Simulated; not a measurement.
# BeF6Mg, r2SCAN: a self-consistent calculation at fixed positions

Program: an electronic-structure code (development build), plane waves with its own PAW datasets. The cell is a known structure type with other elements put in, then strained and with its atoms displaced. It was generated, and needn't be a real material.

## Input

Lengths are in Å, energies in eV and positions fractional. Keys for the starting density, mixing and convergence are left out.

```yaml
crystal:
  lattice:
    - [4.895906, -0.134756, 0.032799]
    - [-2.564655, 4.361535, -0.009461]
    - [0.106027, -2.855873, 4.157927]
  atoms:
    - { symbol: Be, position: [0.01162, 0.012284, 0.979356] }
    - { symbol: F, position: [0.209149, 0.840317, 0.728847] }
    - { symbol: F, position: [0.857326, 0.063669, 0.74447] }
    - { symbol: F, position: [0.648482, 0.490166, 0.745828] }
    - { symbol: F, position: [0.770671, 0.115674, 0.221031] }
    - { symbol: F, position: [0.10256, 0.891281, 0.221544] }
    - { symbol: F, position: [0.345683, 0.497221, 0.24494] }
    - { symbol: Mg, position: [0.488368, 0.000531, 0.5094] }
kpoints:
  mp_grid: { grid: [5, 5, 4], shift: [0.0, 0.5, 0.0] }
magnetization:
  spin_polarized: false
scf:
  occupations: { method: fermi_dirac }
  lower_state_search: "off"
hamiltonian:
  pseudopotentials: { kind: paw }
  xc: r2scan
basis:
  ecutwfc: 500
```

## Result

- Free energy: -6879.4754 eV per cell, -859.9344 eV per atom (its zero depends on the PAW datasets)
- Energy extrapolated to zero smearing: -6879.2764 eV per cell
- Valence electrons: 54
- k-points at the start of the run: 51
- Spin: not polarised

Electrons near each atom are the smooth valence density's integral over a sphere (radii in Å: Be 1.31, F 0.96, Mg 1.40). The spheres may overlap, only waves up to 11 Å⁻¹ are summed, and the values aren't ionic charges.

| Atom | Electrons |
|---|---|
| Be 1 | 3.81 |
| F 2 | 6.71 |
| F 3 | 6.68 |
| F 4 | 6.65 |
| F 5 | 6.62 |
| F 6 | 6.60 |
| F 7 | 6.66 |
| Mg 8 | 10.49 |

Long-wave Fourier components of the smooth valence density, as its integral over the cell times exp(-iG·r), in electrons:

| h k l | d, Å | Re | Im |
|---|---|---|---|
| 0 0 1 | 4.162 | -5.94 | 0.78 |
| 1 -1 0 | 4.097 | -4.68 | -0.22 |
| 0 1 -1 | 4.052 | -3.43 | -1.03 |
| 1 0 0 | 3.956 | -3.16 | 0.46 |
| 1 -1 1 | 3.587 | 15.8 | 0.01 |
| 0 1 0 | 3.542 | 13.8 | 1.95 |
| 1 0 -1 | 3.436 | 14.7 | 1.98 |
| 1 -2 1 | 2.530 | -10.9 | 0.89 |
| 1 -1 -1 | 2.525 | 0.62 | 1.95 |
| 0 1 -2 | 2.519 | 1.64 | 2.19 |
| 1 0 1 | 2.511 | 2.16 | 0.40 |
| 2 -1 0 | 2.445 | -3.20 | 0.59 |
| 1 1 -1 | 2.412 | -2.67 | 0.75 |
| 1 -1 2 | 2.176 | -8.62 | 0.83 |

This state isn't known to be the ground state.
